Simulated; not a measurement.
# Rh3Sc, PBE0: a self-consistent calculation at fixed positions

Program: an electronic-structure code (development build), plane waves with its own PAW datasets. The cell is strained, with displaced atoms. It was generated, and needn't be a real material.

## Input

Lengths are in Å, energies in eV and positions fractional. Keys for the starting density, mixing and convergence are left out.

```yaml
crystal:
  lattice:
    - [3.930038, 0.029882, -0.037217]
    - [0.029882, 3.937656, 0.094401]
    - [-0.037217, 0.094401, 3.905215]
  atoms:
    - { symbol: Rh, position: [0.96715, 0.495949, 0.506346], spin: 1.0 }
    - { symbol: Rh, position: [0.501283, 0.991536, 0.498876], spin: -1.0 }
    - { symbol: Rh, position: [0.524707, 0.496112, 0.016177], spin: 1.0 }
    - { symbol: Sc, position: [0.002895, 0.921733, 0.991003], spin: 0.0 }
kpoints:
  mp_grid: { grid: [3, 3, 3], shift: [0, 0, 0] }
magnetization:
  spin_polarized: true
scf:
  occupations: { method: fermi_dirac }
hamiltonian:
  pseudopotentials: { kind: paw }
  xc: pbe0
basis:
  ecutwfc: 420
```

## Result

The hybrid ran on the mesh above. Its free energy and density were then corrected to a 5×5×5 mesh, by adding the change that a PBE run showed between the two meshes.

- Free energy: -21351.0713 eV per cell, -5337.7678 eV per atom (its zero depends on the PAW datasets)
- Valence electrons: 62
- k-points at the start of the run: 14
- Spin: collinear
- Total spin moment of the cell: about 0.2 μB

Electrons near each atom are the smooth valence density's integral over a sphere (radii in Å: Rh 1.40, Sc 1.40). The spheres may overlap, only waves up to 11 Å⁻¹ are summed, and the values aren't ionic charges. The spin moments are the program's own, from other spheres that don't overlap.

| Atom | Electrons | Spin moment, μB |
|---|---|---|
| Rh 1 | 16.45 | 0.07 |
| Rh 2 | 16.39 | 0.06 |
| Rh 3 | 16.45 | 0.07 |
| Sc 4 | 9.88 | -0.01 |

Long-wave Fourier components of the smooth valence density, as the integral over the cell of the density times exp(-iG·r), in electrons:

| h k l | d, Å | Re | Im |
|---|---|---|---|
| 0 1 0 | 3.934 | -6.12 | 3.74 |
| 1 0 0 | 3.929 | -5.33 | 4.60 |
| 0 0 1 | 3.901 | -5.27 | -0.44 |
| 0 1 1 | 2.840 | -5.09 | 3.19 |
| 1 1 0 | 2.802 | -4.67 | -1.37 |
| 1 0 -1 | 2.796 | -3.90 | -2.51 |
| 1 -1 0 | 2.758 | -4.84 | -5.84 |
| 1 0 1 | 2.742 | -3.67 | 1.10 |
| 0 1 -1 | 2.705 | -4.54 | 1.39 |
| 1 -1 -1 | 2.304 | 28.2 | -1.98 |
| 1 1 1 | 2.298 | 28.0 | 2.51 |
| 1 1 -1 | 2.254 | 27.6 | 4.07 |
| 1 -1 1 | 2.203 | 26.7 | -3.45 |
| 0 2 0 | 1.967 | 21.6 | 4.59 |

This state isn't known to be the ground state. The atoms' spin moments are those before the correction to the finer mesh.
